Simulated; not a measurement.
# Pt4In4Cl4, a composed functional: a self-consistent calculation at fixed positions

Program: an electronic-structure code (development build), plane waves with its own PAW datasets. The cell is a known structure type with other elements put in, at an estimated volume, with no exact symmetry. It was generated, and needn't be a real material.

## Input

Lengths are in Å, energies in eV and positions fractional. Keys for the starting density, mixing and convergence are left out.

```yaml
crystal:
  lattice:
    - [7.16489728, 0.12790877, -0.06021221]
    - [0.07681553, 4.41441472, -0.06766453]
    - [-0.06911196, -0.12932316, 8.05163321]
  atoms:
    - { symbol: Pt, position: [0.266509, 0.216857, 0.369387] }
    - { symbol: Pt, position: [0.225774, 0.735762, 0.876755] }
    - { symbol: Pt, position: [0.772956, 0.240311, 0.119096] }
    - { symbol: Pt, position: [0.708298, 0.751563, 0.623505] }
    - { symbol: In, position: [0.160442, 0.222347, 0.06654] }
    - { symbol: In, position: [0.341045, 0.760856, 0.566134] }
    - { symbol: In, position: [0.661691, 0.250295, 0.44254] }
    - { symbol: In, position: [0.833583, 0.742657, 0.933004] }
    - { symbol: Cl, position: [0.026552, 0.234453, 0.674559] }
    - { symbol: Cl, position: [0.440253, 0.743304, 0.176307] }
    - { symbol: Cl, position: [0.522616, 0.240392, 0.816643] }
    - { symbol: Cl, position: [0.965469, 0.751919, 0.303112] }
kpoints:
  mp_grid: { grid: [3, 4, 3], shift: [0.5, 0.0, 0.0] }
magnetization:
  spin_polarized: false
scf:
  occupations: { method: fermi_dirac, width: 0.1384 }
  lower_state_search: "off"
hamiltonian:
  pseudopotentials: { kind: paw }
  xc: { exchange: { slater: 0.12, rpw86: 0.88 }, correlation: pbesol }
basis:
  ecutwfc: 420
```

## Result

- Free energy: -77115.7146 eV per cell, -6426.3096 eV per atom (its zero depends on the PAW datasets)
- Energy extrapolated to zero smearing: -77115.4914 eV per cell
- Valence electrons: 152
- k-points at the start of the run: 19
- Spin: not polarised

Electrons near each atom are the smooth valence density's integral over a sphere (radii in Å: Pt 1.40, In 1.40, Cl 1.28). The spheres may overlap, only waves up to 11 Å⁻¹ are summed, and the values aren't ionic charges.

| Atom | Electrons |
|---|---|
| Pt 1 | 16.88 |
| Pt 2 | 16.86 |
| Pt 3 | 16.85 |
| Pt 4 | 16.95 |
| In 5 | 11.52 |
| In 6 | 11.51 |
| In 7 | 11.47 |
| In 8 | 11.49 |
| Cl 9 | 6.11 |
| Cl 10 | 6.13 |
| Cl 11 | 6.13 |
| Cl 12 | 6.13 |

Long-wave Fourier components of the smooth valence density, as its integral over the cell times exp(-iG·r), in electrons:

| h k l | d, Å | Re | Im |
|---|---|---|---|
| 0 0 1 | 8.048 | 1.01 | 0.20 |
| 1 0 0 | 7.161 | -1.20 | -1.19 |
| 1 0 -1 | 5.393 | 20.5 | 2.06 |
| 1 0 1 | 5.307 | 16.8 | -3.14 |
| 0 1 0 | 4.411 | 5.18 | 0.43 |
| 0 0 2 | 4.024 | 13.7 | -1.87 |
| 0 1 -1 | 3.919 | 32.4 | 3.23 |
| 0 1 1 | 3.818 | -35.6 | -2.84 |
| 1 1 0 | 3.815 | 1.24 | -4.85 |
| 1 -1 0 | 3.698 | -0.58 | -0.73 |
| 2 0 0 | 3.580 | -46.9 | -1.95 |
| 1 0 -2 | 3.533 | -25.9 | 1.22 |
| 1 1 -1 | 3.496 | 11.6 | 4.16 |
| 1 0 2 | 3.484 | 23.9 | 4.16 |

This state isn't known to be the ground state.
